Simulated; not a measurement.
# TeY, HSE06: a self-consistent calculation at fixed positions

Program: an electronic-structure code (development build), plane waves with its own PAW datasets. The cell is a known structure type with other elements put in, then strained and with its atoms displaced. It was generated, and needn't be a real material.

## Input

Lengths are in Å, energies in eV and positions fractional. Keys for the starting density, mixing and convergence are left out.

```yaml
crystal:
  lattice:
    - [-0.030197, 3.105837, 3.267119]
    - [3.628025, -0.056597, 3.293519]
    - [3.605363, 3.109575, -0.033935]
  atoms:
    - { symbol: Te, position: [0.002036, 0.995814, 0.990297] }
    - { symbol: "Y", position: [0.465737, 0.5136, 0.506799] }
kpoints:
  mp_grid: { grid: [3, 3, 3], shift: [0, 0, 0] }
magnetization:
  spin_polarized: false
scf:
  occupations: { method: fermi_dirac }
hamiltonian:
  pseudopotentials: { kind: paw }
  xc: hse06
basis:
  ecutwfc: 420
```

## Result

The hybrid ran on the mesh above. Its free energy and density were then corrected to a 5×5×5 mesh, by adding the change that a PBE run showed between the two meshes.

- Free energy: -10837.7179 eV per cell, -5418.8589 eV per atom (its zero depends on the PAW datasets)
- Valence electrons: 27
- k-points at the start of the run: 14
- Spin: not polarised

Electrons near each atom are the smooth valence density's integral over a sphere (radii in Å: Te 1.40, Y 1.40). The spheres may overlap, only waves up to 11 Å⁻¹ are summed, and the values aren't ionic charges.

| Atom | Electrons |
|---|---|
| Te 1 | 14.15 |
| Y 2 | 8.65 |

Long-wave Fourier components of the smooth valence density, as its integral over the cell times exp(-iG·r), in electrons:

| h k l | d, Å | Re | Im |
|---|---|---|---|
| 0 1 0 | 3.896 | 4.85 | 0.88 |
| 0 0 1 | 3.861 | 4.80 | 0.98 |
| 1 0 0 | 3.849 | 4.96 | -1.57 |
| 1 1 1 | 3.804 | 4.80 | 0.27 |
| 0 1 1 | 3.631 | 17.1 | 0.13 |
| 1 1 0 | 3.297 | 15.7 | 0.88 |
| 1 0 1 | 3.135 | 14.9 | 1.39 |
| 1 0 -1 | 2.444 | 11.5 | 0.47 |
| 1 2 1 | 2.438 | 11.6 | 0.78 |
| 1 -1 0 | 2.392 | 11.2 | 0.86 |
| 1 1 2 | 2.355 | 11.0 | 1.15 |
| 0 1 -1 | 2.294 | 10.7 | -0.40 |
| 2 1 1 | 2.251 | 10.3 | 1.47 |
| 0 2 1 | 2.150 | 3.22 | 1.43 |

This state isn't known to be the ground state.
